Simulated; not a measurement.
# Os8Gd4, PBE: a self-consistent calculation at fixed positions

Program: an electronic-structure code (development build), plane waves with its own PAW datasets. The cell matches entry 2310174 of the Crystallography Open Database, at 0.986 times its volume per atom.

## Input

Lengths are in Å, energies in eV and positions fractional. Keys for the starting density, mixing and convergence are left out.

```yaml
crystal:
  lattice:
    - [5.293395, 0.0, 0.0]
    - [-2.646697, 4.584215, 0.0]
    - [0.0, 0.0, 8.795455]
  atoms:
    - { symbol: Os, position: [0.0, 0.0, 0.0] }
    - { symbol: Os, position: [0.0, 0.0, 0.5] }
    - { symbol: Os, position: [0.833, 0.666, 0.25] }
    - { symbol: Os, position: [0.167, 0.833, 0.75] }
    - { symbol: Os, position: [0.334, 0.167, 0.25] }
    - { symbol: Os, position: [0.167, 0.334, 0.75] }
    - { symbol: Os, position: [0.833, 0.167, 0.25] }
    - { symbol: Os, position: [0.666, 0.833, 0.75] }
    - { symbol: Gd, position: [0.3333, 0.6667, 0.063] }
    - { symbol: Gd, position: [0.6666, 0.3333, 0.563] }
    - { symbol: Gd, position: [0.3333, 0.6667, 0.437] }
    - { symbol: Gd, position: [0.6667, 0.3334, 0.937] }
kpoints:
  mp_grid: { grid: [4, 4, 2], shift: [0.0, 0.0, 0.0] }
magnetization:
  spin_polarized: false
scf:
  occupations: { method: fermi_dirac }
  lower_state_search: "off"
hamiltonian:
  pseudopotentials: { kind: paw }
  xc: pbe
basis:
  ecutwfc: 420
```

## Result

- Free energy: -128380.3387 eV per cell, -10698.3616 eV per atom (its zero depends on the PAW datasets)
- Energy extrapolated to zero smearing: -128378.8713 eV per cell
- Valence electrons: 200
- k-points at the start of the run: 14
- Spin: not polarised

Electrons near each atom are the smooth valence density's integral over a sphere (radii in Å: Os 1.40, Gd 1.40). The spheres may overlap, only waves up to 11 Å⁻¹ are summed, and the values aren't ionic charges.

| Atom | Electrons |
|---|---|
| Os 1 | 14.99 |
| Os 2 | 14.99 |
| Os 3 | 15.01 |
| Os 4 | 15.01 |
| Os 5 | 15.01 |
| Os 6 | 15.01 |
| Os 7 | 15.01 |
| Os 8 | 15.01 |
| Gd 9 | 16.02 |
| Gd 10 | 16.02 |
| Gd 11 | 16.02 |
| Gd 12 | 16.02 |

Long-wave Fourier components of the smooth valence density, as its integral over the cell times exp(-iG·r), in electrons:

| h k l | d, Å | Re | Im |
|---|---|---|---|
| 0 1 0 | 4.584 | 9.15 | 0.00 |
| 1 0 0 | 4.584 | 9.15 | 0.00 |
| 1 -1 0 | 4.584 | 9.14 | -0.01 |
| 0 0 2 | 4.398 | -10.2 | 0.00 |
| 0 1 1 | 4.065 | -2.71 | 0.00 |
| 0 1 -1 | 4.065 | 2.69 | 0.01 |
| 1 0 1 | 4.065 | 2.71 | 0.00 |
| 1 0 -1 | 4.065 | -2.69 | 0.01 |
| 1 -1 1 | 4.065 | -2.70 | 0.01 |
| 1 -1 -1 | 4.065 | 2.70 | -0.01 |
| 0 1 2 | 3.174 | -5.66 | 0.00 |
| 0 1 -2 | 3.174 | -5.65 | 0.01 |
| 1 0 2 | 3.174 | -5.66 | 0.00 |
| 1 0 -2 | 3.174 | -5.65 | -0.01 |

This state isn't known to be the ground state.
